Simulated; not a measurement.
# Fe2O4, r2SCAN +U: a self-consistent calculation at fixed positions

Program: an electronic-structure code (development build), plane waves with its own PAW datasets. The cell is a known structure type with other elements put in, at an estimated volume. It was generated, and needn't be a real material.

## Input

Lengths are in Å, energies in eV and positions fractional. Keys for the starting density, mixing and convergence are left out.

```yaml
crystal:
  lattice:
    - [4.60151636, 0.0, 0.0]
    - [0.0, 4.60151636, 0.0]
    - [0.0, 0.0, 3.0248145]
  atoms:
    - { symbol: Fe, position: [0.0, 0.0, 0.0], spin: 4.0 }
    - { symbol: Fe, position: [0.5, 0.5, 0.5], spin: 4.0 }
    - { symbol: O, position: [0.304, 0.304, 0.0] }
    - { symbol: O, position: [0.696, 0.696, 0.0] }
    - { symbol: O, position: [0.804, 0.196, 0.5] }
    - { symbol: O, position: [0.196, 0.804, 0.5] }
kpoints:
  mp_grid: { grid: [4, 4, 6], shift: [0.0, 0.0, 0.0] }
magnetization:
  spin_polarized: true
scf:
  occupations: { method: fermi_dirac }
hamiltonian:
  pseudopotentials: { kind: paw }
  xc: r2scan
  hubbard:
    projectors: all-electron-ortho-atomic
    sites: [{ species: Fe, l: d, u_eff: 3.26 }]
basis:
  ecutwfc: 500
```

## Result

- Free energy: -11240.0980 eV per cell, -1873.3497 eV per atom (its zero depends on the PAW datasets)
- Energy extrapolated to zero smearing: -11240.0717 eV per cell
- Valence electrons: 56
- k-points at the start of the run: 24
- Spin: collinear
- Total spin moment of the cell: about 8.1 μB

Electrons near each atom are the smooth valence density's integral over a sphere (radii in Å: Fe 1.40, O 0.95). The spheres may overlap, only waves up to 11 Å⁻¹ are summed, and the values aren't ionic charges. The spin moments are the program's own, from other spheres that don't overlap.

| Atom | Electrons | Spin moment, μB |
|---|---|---|
| Fe 1 | 15.91 | 3.73 |
| Fe 2 | 15.91 | 3.73 |
| O 3 | 5.65 | 0.01 |
| O 4 | 5.65 | 0.01 |
| O 5 | 5.65 | 0.01 |
| O 6 | 5.65 | 0.01 |

Long-wave Fourier components of the smooth valence density, as its integral over the cell times exp(-iG·r), in electrons:

| h k l | d, Å | Re | Im |
|---|---|---|---|
| 1 1 0 | 3.254 | 25.0 | 0.00 |
| 1 -1 0 | 3.254 | 25.0 | 0.00 |
| 0 1 1 | 2.528 | 14.7 | 0.00 |
| 0 1 -1 | 2.528 | 14.7 | 0.00 |
| 1 0 1 | 2.528 | 14.7 | 0.00 |
| 1 0 -1 | 2.528 | 14.7 | 0.00 |
| 0 2 0 | 2.301 | 7.68 | 0.00 |
| 2 0 0 | 2.301 | 7.68 | 0.00 |
| 1 1 1 | 2.215 | -12.2 | 0.00 |
| 1 1 -1 | 2.215 | -12.2 | 0.00 |
| 1 -1 1 | 2.215 | 12.2 | 0.00 |
| 1 -1 -1 | 2.215 | 12.2 | 0.00 |
| 1 2 0 | 2.058 | 7.43 | 0.00 |
| 1 -2 0 | 2.058 | -7.43 | 0.00 |

This state isn't known to be the ground state.
